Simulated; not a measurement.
# In2Nd2, PBE: a self-consistent calculation at fixed positions

Program: an electronic-structure code (development build), plane waves with its own PAW datasets. The cell is a known structure type with other elements put in, at an estimated volume. It was generated, and needn't be a real material.

## Input

Lengths are in Å, energies in eV and positions fractional. Keys for the starting density, mixing and convergence are left out.

```yaml
crystal:
  lattice:
    - [3.93993529, 3.93993529, 0.0]
    - [0.0, 3.93993529, 3.93993529]
    - [3.93993529, 0.0, 3.93993529]
  atoms:
    - { symbol: In, position: [0.0, 0.0, 0.0], spin: 0.0 }
    - { symbol: In, position: [0.5, 0.5, 0.5], spin: 0.0 }
    - { symbol: Nd, position: [0.25, 0.25, 0.25], spin: 3.0 }
    - { symbol: Nd, position: [0.75, 0.75, 0.75], spin: 3.0 }
kpoints:
  mp_grid: { grid: [4, 4, 4], shift: [0.0, 0.0, 0.0] }
magnetization:
  spin_polarized: true
scf:
  occupations: { method: fermi_dirac, width: 0.0287 }
hamiltonian:
  pseudopotentials: { kind: paw }
  xc: pbe
basis:
  ecutwfc: 420
```

## Result

- Free energy: -25859.5698 eV per cell, -6464.8925 eV per atom (its zero depends on the PAW datasets)
- Energy extrapolated to zero smearing: -25859.5527 eV per cell
- Valence electrons: 54
- k-points at the start of the run: 36 (the crystal's symmetry wasn't imposed)
- Spin: collinear
- Total spin moment of the cell: about 7.9 μB

Electrons near each atom are the smooth valence density's integral over a sphere (radii in Å: In 1.40, Nd 1.40). The spheres may overlap, only waves up to 11 Å⁻¹ are summed, and the values aren't ionic charges. The spin moments are the program's own, from other spheres that don't overlap.

| Atom | Electrons | Spin moment, μB |
|---|---|---|
| In 1 | 11.47 | 0.06 |
| In 2 | 11.47 | 0.06 |
| Nd 3 | 11.54 | 3.59 |
| Nd 4 | 11.54 | 3.59 |

Long-wave Fourier components of the smooth valence density, as its integral over the cell times exp(-iG·r), in electrons:

| h k l | d, Å | Re | Im |
|---|---|---|---|
| 1 1 0 | 3.940 | 1.20 | 0.00 |
| 1 0 1 | 3.940 | 1.20 | 0.00 |
| 0 1 1 | 3.940 | 1.20 | 0.00 |
| 0 1 -1 | 2.786 | 26.0 | 0.00 |
| 2 1 1 | 2.786 | 26.0 | 0.00 |
| 1 0 -1 | 2.786 | 26.0 | 0.00 |
| 1 1 2 | 2.786 | 26.0 | 0.00 |
| 1 2 1 | 2.786 | 26.0 | 0.00 |
| 1 -1 0 | 2.786 | 26.0 | 0.00 |
| 0 2 0 | 2.275 | 2.35 | 0.00 |
| 0 0 2 | 2.275 | 2.36 | 0.00 |
| 2 0 0 | 2.275 | 2.35 | 0.00 |
| 2 2 2 | 2.275 | 2.35 | 0.00 |
| 2 2 0 | 1.970 | 15.6 | 0.00 |

This state isn't known to be the ground state. An open f shell has many self-consistent states, and a run often ends in a higher one.
